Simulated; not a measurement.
# Tl3Lu, PBEsol: a self-consistent calculation at fixed positions

Program: an electronic-structure code (development build), plane waves with its own PAW datasets. The cell is a known structure type with other elements put in, at an estimated volume. It was generated, and needn't be a real material.

## Input

Lengths are in Å, energies in eV and positions fractional. Keys for the starting density, mixing and convergence are left out.

```yaml
crystal:
  lattice:
    - [4.732348, 0.0, 0.0]
    - [0.0, 4.732348, 0.0]
    - [0.0, 0.0, 4.732348]
  atoms:
    - { symbol: Tl, position: [0.0, 0.5, 0.5] }
    - { symbol: Tl, position: [0.5, 0.0, 0.5] }
    - { symbol: Tl, position: [0.5, 0.5, 0.0] }
    - { symbol: Lu, position: [0.0, 0.0, 0.0] }
kpoints:
  mp_grid: { grid: [4, 4, 4], shift: [0.5, 0.5, 0.5] }
magnetization:
  spin_polarized: false
scf:
  occupations: { method: fermi_dirac }
  lower_state_search: "off"
hamiltonian:
  pseudopotentials: { kind: paw }
  xc: pbesol
basis:
  ecutwfc: 420
```

## Result

- Free energy: -48499.1161 eV per cell, -12124.7790 eV per atom (its zero depends on the PAW datasets)
- Energy extrapolated to zero smearing: -48499.0628 eV per cell
- Valence electrons: 64
- k-points at the start of the run: 4
- Spin: not polarised

Electrons near each atom are the smooth valence density's integral over a sphere (radii in Å: Tl 1.40, Lu 1.40). The spheres may overlap, only waves up to 11 Å⁻¹ are summed, and the values aren't ionic charges.

| Atom | Electrons |
|---|---|
| Tl 1 | 11.33 |
| Tl 2 | 11.33 |
| Tl 3 | 11.33 |
| Lu 4 | 22.74 |

Long-wave Fourier components of the smooth valence density, as its integral over the cell times exp(-iG·r), in electrons:

| h k l | d, Å | Re | Im |
|---|---|---|---|
| 0 0 1 | 4.732 | 11.1 | 0.00 |
| 0 1 0 | 4.732 | 11.1 | 0.00 |
| 1 0 0 | 4.732 | 11.1 | 0.00 |
| 0 1 1 | 3.346 | 10.4 | 0.00 |
| 0 1 -1 | 3.346 | 10.4 | 0.00 |
| 1 0 1 | 3.346 | 10.4 | 0.00 |
| 1 0 -1 | 3.346 | 10.4 | 0.00 |
| 1 1 0 | 3.346 | 10.4 | 0.00 |
| 1 -1 0 | 3.346 | 10.4 | 0.00 |
| 1 1 1 | 2.732 | 34.6 | 0.00 |
| 1 1 -1 | 2.732 | 34.6 | 0.00 |
| 1 -1 1 | 2.732 | 34.6 | 0.00 |
| 1 -1 -1 | 2.732 | 34.6 | 0.00 |
| 0 0 2 | 2.366 | 29.7 | 0.00 |

This state isn't known to be the ground state.
